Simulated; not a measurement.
# Nb4B8Co4, PBE: a self-consistent calculation at fixed positions

Program: an electronic-structure code (development build), plane waves with its own PAW datasets. The cell is strained, with displaced atoms. It was generated, and needn't be a real material.

## Input

Lengths are in Å, energies in eV and positions fractional. Keys for the starting density, mixing and convergence are left out.

```yaml
crystal:
  lattice:
    - [5.935669, 0.076888, 0.036301]
    - [0.039695, 3.077082, 0.073404]
    - [0.049235, 0.192842, 8.323776]
  atoms:
    - { symbol: Nb, position: [0.134586, 0.24302, 0.104769] }
    - { symbol: Nb, position: [0.338371, 0.743014, 0.62639] }
    - { symbol: Nb, position: [0.622463, 0.257035, 0.362285] }
    - { symbol: Nb, position: [0.826693, 0.731426, 0.875987] }
    - { symbol: B, position: [0.160492, 0.295262, 0.809298] }
    - { symbol: B, position: [0.336345, 0.741468, 0.302261] }
    - { symbol: B, position: [0.681845, 0.183894, 0.69814] }
    - { symbol: B, position: [0.838926, 0.771267, 0.180036] }
    - { symbol: B, position: [0.208268, 0.268772, 0.403238] }
    - { symbol: B, position: [0.249612, 0.76217, 0.888661] }
    - { symbol: B, position: [0.7458, 0.276186, 0.122881] }
    - { symbol: B, position: [0.737498, 0.74123, 0.576454] }
    - { symbol: Co, position: [0.004121, 0.239733, 0.635025] }
    - { symbol: Co, position: [0.533586, 0.710984, 0.119062] }
    - { symbol: Co, position: [0.473563, 0.240571, 0.863395] }
    - { symbol: Co, position: [0.009762, 0.700717, 0.380797] }
kpoints:
  mp_grid: { grid: [3, 6, 2], shift: [0.5, 0.5, 0.0] }
magnetization:
  spin_polarized: false
scf:
  occupations: { method: fermi_dirac }
  lower_state_search: "off"
hamiltonian:
  pseudopotentials: { kind: paw }
  xc: pbe
basis:
  ecutwfc: 420
```

## Result

- Free energy: -39966.2924 eV per cell, -2497.8933 eV per atom (its zero depends on the PAW datasets)
- Energy extrapolated to zero smearing: -39966.1463 eV per cell
- Valence electrons: 144
- k-points at the start of the run: 18
- Spin: not polarised

Electrons near each atom are the smooth valence density's integral over a sphere (radii in Å: Nb 1.40, B 1.15, Co 1.39). The spheres may overlap, only waves up to 11 Å⁻¹ are summed, and the values aren't ionic charges.

| Atom | Electrons |
|---|---|
| Nb 1 | 11.55 |
| Nb 2 | 11.75 |
| Nb 3 | 11.77 |
| Nb 4 | 11.69 |
| B 5 | 3.89 |
| B 6 | 3.33 |
| B 7 | 3.53 |
| B 8 | 3.65 |
| B 9 | 3.45 |
| B 10 | 3.41 |
| B 11 | 3.77 |
| B 12 | 3.12 |
| Co 13 | 17.83 |
| Co 14 | 17.96 |
| Co 15 | 17.90 |
| Co 16 | 17.79 |

Long-wave Fourier components of the smooth valence density, as its integral over the cell times exp(-iG·r), in electrons:

| h k l | d, Å | Re | Im |
|---|---|---|---|
| 0 0 1 | 8.316 | 1.49 | 2.52 |
| 1 0 0 | 5.934 | -0.06 | -0.63 |
| 1 0 1 | 4.856 | -18.6 | 3.86 |
| 1 0 -1 | 4.805 | -28.1 | 2.59 |
| 0 0 2 | 4.158 | -4.86 | 0.16 |
| 1 0 2 | 3.423 | -6.20 | -3.84 |
| 1 0 -2 | 3.388 | 11.4 | 1.01 |
| 0 1 0 | 3.074 | -6.71 | -0.83 |
| 2 0 0 | 2.967 | 32.9 | -6.03 |
| 0 1 1 | 2.928 | 19.0 | 4.91 |
| 0 1 -1 | 2.840 | -18.0 | -6.01 |
| 2 0 1 | 2.804 | -21.8 | -2.33 |
| 2 0 -1 | 2.785 | 16.8 | 2.31 |
| 0 0 3 | 2.772 | 1.21 | -5.98 |

This state isn't known to be the ground state.
